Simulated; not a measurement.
# K2Bi2PdIrO7, PBE: a self-consistent calculation at fixed positions

Program: an electronic-structure code (development build), plane waves with its own PAW datasets. The cell is a crystal's, with a point defect. It was generated, and needn't be a real material.

## Input

Lengths are in Å, energies in eV and positions fractional. Keys for the starting density, mixing and convergence are left out.

```yaml
crystal:
  lattice:
    - [5.623149, 0.204565, -0.107051]
    - [-2.634416, 4.871485, 0.04636]
    - [-0.152903, -0.011817, 8.29057]
  atoms:
    - { symbol: K, position: [0.316867, 0.659766, 0.585414] }
    - { symbol: K, position: [0.693059, 0.34072, 0.407468] }
    - { symbol: Bi, position: [0.328256, 0.65968, 0.158881] }
    - { symbol: Bi, position: [0.629856, 0.30673, 0.863956] }
    - { symbol: Pd, position: [0.984027, 0.970732, 0.222925] }
    - { symbol: Ir, position: [0.988367, 0.003516, 0.782212] }
    - { symbol: O, position: [0.19658, 0.855242, 0.273398] }
    - { symbol: O, position: [0.142941, 0.32815, 0.300355] }
    - { symbol: O, position: [0.648521, 0.814657, 0.277689] }
    - { symbol: O, position: [0.824914, 0.147044, 0.704844] }
    - { symbol: O, position: [0.338647, 0.149327, 0.720564] }
    - { symbol: O, position: [0.819549, 0.67108, 0.722424] }
    - { symbol: O, position: [0.013189, 0.007849, 0.024642] }
kpoints:
  mp_grid: { grid: [4, 4, 2], shift: [0.5, 0.5, 0.0] }
magnetization:
  spin_polarized: false
scf:
  occupations: { method: fermi_dirac }
  lower_state_search: "off"
hamiltonian:
  pseudopotentials: { kind: paw }
  xc: pbe
basis:
  ecutwfc: 420
```

## Result

- Free energy: -50729.9865 eV per cell, -3902.3067 eV per atom (its zero depends on the PAW datasets)
- Energy extrapolated to zero smearing: -50729.8779 eV per cell
- Valence electrons: 125
- k-points at the start of the run: 16
- Spin: not polarised

Electrons near each atom are the smooth valence density's integral over a sphere (radii in Å: K 1.40, Bi 1.40, Pd 1.40, Ir 1.40, O 0.95). The spheres may overlap, only waves up to 11 Å⁻¹ are summed, and the values aren't ionic charges.

| Atom | Electrons |
|---|---|
| K 1 | 7.84 |
| K 2 | 7.84 |
| Bi 3 | 13.68 |
| Bi 4 | 13.23 |
| Pd 5 | 19.79 |
| Ir 6 | 18.00 |
| O 7 | 6.12 |
| O 8 | 5.74 |
| O 9 | 5.93 |
| O 10 | 6.12 |
| O 11 | 5.88 |
| O 12 | 5.85 |
| O 13 | 5.87 |

Long-wave Fourier components of the smooth valence density, as its integral over the cell times exp(-iG·r), in electrons:

| h k l | d, Å | Re | Im |
|---|---|---|---|
| 0 0 1 | 8.286 | 6.80 | -3.75 |
| 1 0 0 | 5.041 | 19.4 | 0.52 |
| 0 1 0 | 4.964 | 23.0 | 1.66 |
| 1 -1 0 | 4.740 | 20.0 | 0.53 |
| 1 0 -1 | 4.373 | 22.0 | 3.70 |
| 0 1 -1 | 4.260 | -10.5 | -1.26 |
| 0 1 1 | 4.257 | 29.2 | 0.31 |
| 1 0 1 | 4.243 | -10.7 | -3.66 |
| 1 -1 -1 | 4.171 | -6.36 | -2.69 |
| 0 0 2 | 4.143 | -47.6 | -0.26 |
| 1 -1 1 | 4.060 | 25.0 | -3.13 |
| 1 0 -2 | 3.256 | -0.91 | 2.47 |
| 0 1 -2 | 3.182 | -43.0 | -3.24 |
| 0 1 2 | 3.179 | -1.02 | -6.83 |

This state isn't known to be the ground state.
